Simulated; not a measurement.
# Pb2Tl4P2S8, r2SCAN: a self-consistent calculation at fixed positions

Program: an electronic-structure code (development build), plane waves with its own PAW datasets. The cell is a known structure type with other elements put in, then strained and with its atoms displaced. It was generated, and needn't be a real material.

## Input

Lengths are in Å, energies in eV and positions fractional. Keys for the starting density, mixing and convergence are left out.

```yaml
crystal:
  lattice:
    - [0.023175, 8.221158, 0.019804]
    - [7.776735, -4.088776, -0.000741]
    - [2.218189, -0.009151, -6.426598]
  atoms:
    - { symbol: Pb, position: [0.624832, 0.967259, 0.765503] }
    - { symbol: Pb, position: [0.397684, 0.030761, 0.223076] }
    - { symbol: Tl, position: [0.612974, 0.456715, 0.79279] }
    - { symbol: Tl, position: [0.123274, 0.512555, 0.73171] }
    - { symbol: Tl, position: [0.380874, 0.476962, 0.290484] }
    - { symbol: Tl, position: [0.942377, 0.497526, 0.320149] }
    - { symbol: P, position: [0.142341, 0.033215, 0.657295] }
    - { symbol: P, position: [0.836264, 0.985802, 0.254048] }
    - { symbol: S, position: [0.233856, 0.227793, 0.971934] }
    - { symbol: S, position: [0.000873, 0.849073, 0.488576] }
    - { symbol: S, position: [0.839921, 0.790987, 0.981891] }
    - { symbol: S, position: [9.3e-05, 0.212491, 0.505927] }
    - { symbol: S, position: [0.454718, 0.210781, 0.535947] }
    - { symbol: S, position: [0.209397, 0.763139, 0.960414] }
    - { symbol: S, position: [0.529827, 0.767016, 0.491294] }
    - { symbol: S, position: [0.809965, 0.218466, 0.982089] }
kpoints:
  mp_grid: { grid: [3, 3, 3], shift: [0.0, 0.0, 0.5] }
magnetization:
  spin_polarized: false
scf:
  occupations: { method: fermi_dirac }
  lower_state_search: "off"
hamiltonian:
  pseudopotentials: { kind: paw }
  xc: r2scan
basis:
  ecutwfc: 500
```

## Result

- Free energy: -78442.4573 eV per cell, -4902.6536 eV per atom (its zero depends on the PAW datasets)
- Energy extrapolated to zero smearing: -78442.3277 eV per cell
- Valence electrons: 138
- k-points at the start of the run: 14
- Spin: not polarised

Electrons near each atom are the smooth valence density's integral over a sphere (radii in Å: Pb 1.40, Tl 1.40, P 1.39, S 1.32). The spheres may overlap, only waves up to 11 Å⁻¹ are summed, and the values aren't ionic charges.

| Atom | Electrons |
|---|---|
| Pb 1 | 11.85 |
| Pb 2 | 11.81 |
| Tl 3 | 11.18 |
| Tl 4 | 11.20 |
| Tl 5 | 11.19 |
| Tl 6 | 11.19 |
| P 7 | 4.41 |
| P 8 | 3.97 |
| S 9 | 5.14 |
| S 10 | 5.34 |
| S 11 | 5.02 |
| S 12 | 5.25 |
| S 13 | 5.30 |
| S 14 | 5.12 |
| S 15 | 5.19 |
| S 16 | 5.24 |

Long-wave Fourier components of the smooth valence density, as its integral over the cell times exp(-iG·r), in electrons:

| h k l | d, Å | Re | Im |
|---|---|---|---|
| 0 1 0 | 7.365 | -3.35 | -5.03 |
| 1 0 0 | 7.200 | -5.02 | -4.23 |
| 1 -1 0 | 7.158 | -7.22 | 2.44 |
| 0 0 1 | 6.429 | -4.80 | 4.44 |
| 0 1 1 | 5.883 | 2.47 | -0.34 |
| 1 -1 -1 | 5.223 | 4.95 | -3.09 |
| 1 0 1 | 5.213 | -13.6 | 2.75 |
| 1 0 -1 | 4.465 | 7.12 | 3.74 |
| 1 -1 1 | 4.439 | -8.79 | -4.18 |
| 1 1 0 | 4.228 | -13.7 | 8.69 |
| 0 1 -1 | 4.212 | 5.64 | 0.64 |
| 1 -2 0 | 4.203 | -0.14 | 1.99 |
| 2 -1 0 | 4.111 | -11.9 | 3.28 |
| 1 1 1 | 4.092 | -1.90 | 6.18 |

This state isn't known to be the ground state.
